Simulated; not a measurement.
# ErS2Tl, revPBE: a self-consistent calculation at fixed positions

Program: an electronic-structure code (development build), plane waves with its own PAW datasets. The cell matches entry 1537499 of the Crystallography Open Database, at 0.984 times its volume per atom.

## Input

Lengths are in Å, energies in eV and positions fractional. Keys for the starting density, mixing and convergence are left out.

```yaml
crystal:
  lattice:
    - [1.969021, 3.410444, 0.0]
    - [-1.969021, 3.410444, 0.0]
    - [-1.969021, 1.136811, 7.448469]
  atoms:
    - { symbol: Er, position: [0.0, 0.0, 0.0] }
    - { symbol: S, position: [0.264, 0.472, 0.792] }
    - { symbol: S, position: [0.736, 0.528, 0.208] }
    - { symbol: Tl, position: [0.5, 0.0, 0.5] }
kpoints:
  mp_grid: { grid: [5, 6, 3], shift: [0.0, 0.5, 0.5] }
magnetization:
  spin_polarized: false
scf:
  occupations: { method: fermi_dirac }
  lower_state_search: "off"
hamiltonian:
  pseudopotentials: { kind: paw }
  xc: revpbe
basis:
  ecutwfc: 420
```

## Result

- Free energy: -25363.4427 eV per cell, -6340.8607 eV per atom (its zero depends on the PAW datasets)
- Energy extrapolated to zero smearing: -25363.1597 eV per cell
- Valence electrons: 47
- k-points at the start of the run: 45
- Spin: not polarised

Electrons near each atom are the smooth valence density's integral over a sphere (radii in Å: Er 1.40, S 1.32, Tl 1.40). The spheres may overlap, only waves up to 11 Å⁻¹ are summed, and the values aren't ionic charges.

| Atom | Electrons |
|---|---|
| Er 1 | 19.96 |
| S 2 | 5.33 |
| S 3 | 5.33 |
| Tl 4 | 11.17 |

Long-wave Fourier components of the smooth valence density, as its integral over the cell times exp(-iG·r), in electrons:

| h k l | d, Å | Re | Im |
|---|---|---|---|
| 0 0 1 | 7.449 | 11.4 | 0.00 |
| 0 0 2 | 3.724 | 18.5 | 0.00 |
| 1 0 0 | 3.371 | 7.19 | 0.00 |
| 1 1 0 | 3.371 | 7.19 | 0.00 |
| 0 1 1 | 3.371 | 7.19 | 0.00 |
| 1 0 -1 | 3.262 | 16.8 | 0.00 |
| 0 1 0 | 3.262 | 16.8 | 0.00 |
| 1 1 1 | 3.262 | 16.8 | 0.00 |
| 1 0 1 | 2.911 | 25.7 | 0.00 |
| 0 1 2 | 2.911 | 25.7 | 0.00 |
| 1 1 -1 | 2.911 | 25.7 | 0.00 |
| 1 0 -2 | 2.711 | 5.47 | 0.00 |
| 0 1 -1 | 2.711 | 5.47 | 0.00 |
| 1 1 2 | 2.711 | 5.47 | 0.00 |

This state isn't known to be the ground state.
